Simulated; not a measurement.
# Bi2Au4, r2SCAN: a self-consistent calculation at fixed positions

Program: an electronic-structure code (development build), plane waves with its own PAW datasets. The cell is strained, with displaced atoms. It was generated, and needn't be a real material.

## Input

Lengths are in Å, energies in eV and positions fractional. Keys for the starting density, mixing and convergence are left out.

```yaml
crystal:
  lattice:
    - [-0.043349, 3.890995, 3.813563]
    - [4.12343, -0.073276, 3.843489]
    - [4.056364, 3.853856, -0.00621]
  atoms:
    - { symbol: Bi, position: [0.990779, 0.007525, 0.994052] }
    - { symbol: Bi, position: [0.24128, 0.247661, 0.278682] }
    - { symbol: Au, position: [0.608832, 0.606519, 0.651535] }
    - { symbol: Au, position: [0.149812, 0.635138, 0.631044] }
    - { symbol: Au, position: [0.634146, 0.634534, 0.132712] }
    - { symbol: Au, position: [0.638468, 0.123204, 0.623212] }
kpoints:
  mp_grid: { grid: [4, 4, 4], shift: [0.0, 0.0, 0.0] }
magnetization:
  spin_polarized: false
scf:
  occupations: { method: tetrahedron }
  lower_state_search: "off"
hamiltonian:
  pseudopotentials: { kind: paw }
  xc: r2scan
basis:
  ecutwfc: 500
```

## Result

- Free energy: -77475.4959 eV per cell, -12912.5827 eV per atom (its zero depends on the PAW datasets)
- Valence electrons: 106
- k-points at the start of the run: 36
- Spin: not polarised

Electrons near each atom are the smooth valence density's integral over a sphere (radii in Å: Bi 1.40, Au 1.40). The spheres may overlap, only waves up to 11 Å⁻¹ are summed, and the values aren't ionic charges.

| Atom | Electrons |
|---|---|
| Bi 1 | 12.74 |
| Bi 2 | 12.74 |
| Au 3 | 18.02 |
| Au 4 | 18.00 |
| Au 5 | 17.95 |
| Au 6 | 17.94 |

Long-wave Fourier components of the smooth valence density, as its integral over the cell times exp(-iG·r), in electrons:

| h k l | d, Å | Re | Im |
|---|---|---|---|
| 0 1 0 | 4.620 | -10.2 | 10.2 |
| 1 0 0 | 4.572 | -11.3 | 10.0 |
| 0 0 1 | 4.521 | -10.8 | 12.6 |
| 1 1 1 | 4.509 | -14.6 | -3.88 |
| 0 1 1 | 4.110 | -0.83 | 1.60 |
| 1 0 1 | 3.908 | 2.30 | 1.91 |
| 1 1 0 | 3.832 | 5.49 | -0.53 |
| 1 -1 0 | 2.872 | 15.0 | 3.07 |
| 1 2 1 | 2.811 | 13.9 | -7.97 |
| 1 0 -1 | 2.795 | 13.9 | 5.10 |
| 1 1 2 | 2.794 | 14.0 | -1.62 |
| 0 1 -1 | 2.749 | 13.6 | 3.65 |
| 2 1 1 | 2.723 | 14.6 | -0.93 |
| 0 2 1 | 2.476 | 20.0 | 20.1 |

This state isn't known to be the ground state.
